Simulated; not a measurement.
# Ni8In8, r2SCAN: a self-consistent calculation at fixed positions

Program: an electronic-structure code (development build), plane waves with its own PAW datasets. The cell is a known structure type with other elements put in, then strained and with its atoms displaced. It was generated, and needn't be a real material.

## Input

Lengths are in Å, energies in eV and positions fractional. Keys for the starting density, mixing and convergence are left out.

```yaml
crystal:
  lattice:
    - [6.7e-05, 3.498876, -0.001052]
    - [5.618642, -1.74933, 0.002099]
    - [0.809008, 0.004753, -15.742536]
  atoms:
    - { symbol: Ni, position: [0.05518, 0.997657, 0.886756] }
    - { symbol: Ni, position: [0.991402, 0.947514, 0.097703] }
    - { symbol: In, position: [0.148257, 0.180462, 0.556428] }
    - { symbol: In, position: [0.922848, 0.806447, 0.414409] }
    - { symbol: In, position: [0.675808, 0.297028, 0.938659] }
    - { symbol: In, position: [0.332561, 0.740224, 0.067924] }
    - { symbol: In, position: [0.306732, 0.771424, 0.627307] }
    - { symbol: In, position: [0.674765, 0.224381, 0.351834] }
    - { symbol: Ni, position: [0.676063, 0.392667, 0.762488] }
    - { symbol: Ni, position: [0.251818, 0.546239, 0.257746] }
    - { symbol: Ni, position: [0.053333, 0.135723, 0.747858] }
    - { symbol: Ni, position: [0.958293, 0.883842, 0.264442] }
    - { symbol: Ni, position: [0.271564, 0.481453, 0.398376] }
    - { symbol: Ni, position: [0.804751, 0.490422, 0.601047] }
    - { symbol: In, position: [0.297235, 0.721664, 0.829858] }
    - { symbol: In, position: [0.549365, 0.246829, 0.153703] }
kpoints:
  mp_grid: { grid: [5, 3, 2], shift: [0.5, 0.5, 0.5] }
magnetization:
  spin_polarized: false
scf:
  occupations: { method: fermi_dirac }
  lower_state_search: "off"
hamiltonian:
  pseudopotentials: { kind: paw }
  xc: r2scan
basis:
  ecutwfc: 500
```

## Result

- Free energy: -91647.2510 eV per cell, -5727.9532 eV per atom (its zero depends on the PAW datasets)
- Energy extrapolated to zero smearing: -91647.0449 eV per cell
- Valence electrons: 248
- k-points at the start of the run: 15
- Spin: not polarised

Electrons near each atom are the smooth valence density's integral over a sphere (radii in Å: Ni 1.38, In 1.40). The spheres may overlap, only waves up to 11 Å⁻¹ are summed, and the values aren't ionic charges.

| Atom | Electrons |
|---|---|
| Ni 1 | 17.71 |
| Ni 2 | 18.23 |
| In 3 | 11.49 |
| In 4 | 11.60 |
| In 5 | 11.41 |
| In 6 | 11.89 |
| In 7 | 11.72 |
| In 8 | 11.62 |
| Ni 9 | 17.53 |
| Ni 10 | 17.47 |
| Ni 11 | 17.49 |
| Ni 12 | 17.45 |
| Ni 13 | 17.86 |
| Ni 14 | 17.87 |
| In 15 | 11.54 |
| In 16 | 11.44 |

Long-wave Fourier components of the smooth valence density, as the integral over the cell of the density times exp(-iG·r), in electrons:

| h k l | d, Å | Re | Im |
|---|---|---|---|
| 0 0 1 | 15.743 | -4.50 | -1.61 |
| 0 0 2 | 7.871 | -33.3 | 8.31 |
| 0 1 0 | 5.611 | -0.29 | -3.63 |
| 0 1 1 | 5.373 | 59.4 | 3.49 |
| 0 0 3 | 5.248 | 0.92 | -3.68 |
| 0 1 -1 | 5.202 | 12.9 | 3.72 |
| 0 1 2 | 4.684 | 12.4 | 3.10 |
| 0 1 -2 | 4.463 | 0.10 | 8.46 |
| 0 0 4 | 3.936 | -25.2 | -25.9 |
| 0 1 3 | 3.934 | -26.3 | -0.03 |
| 0 1 -3 | 3.739 | -7.75 | 8.57 |
| 1 0 0 | 3.340 | 39.2 | -15.7 |
| 1 -1 0 | 3.340 | 18.9 | -17.8 |
| 0 1 4 | 3.302 | 7.30 | -16.9 |

This state isn't known to be the ground state. Spin polarisation was switched off, and a magnetic state may lie much lower.
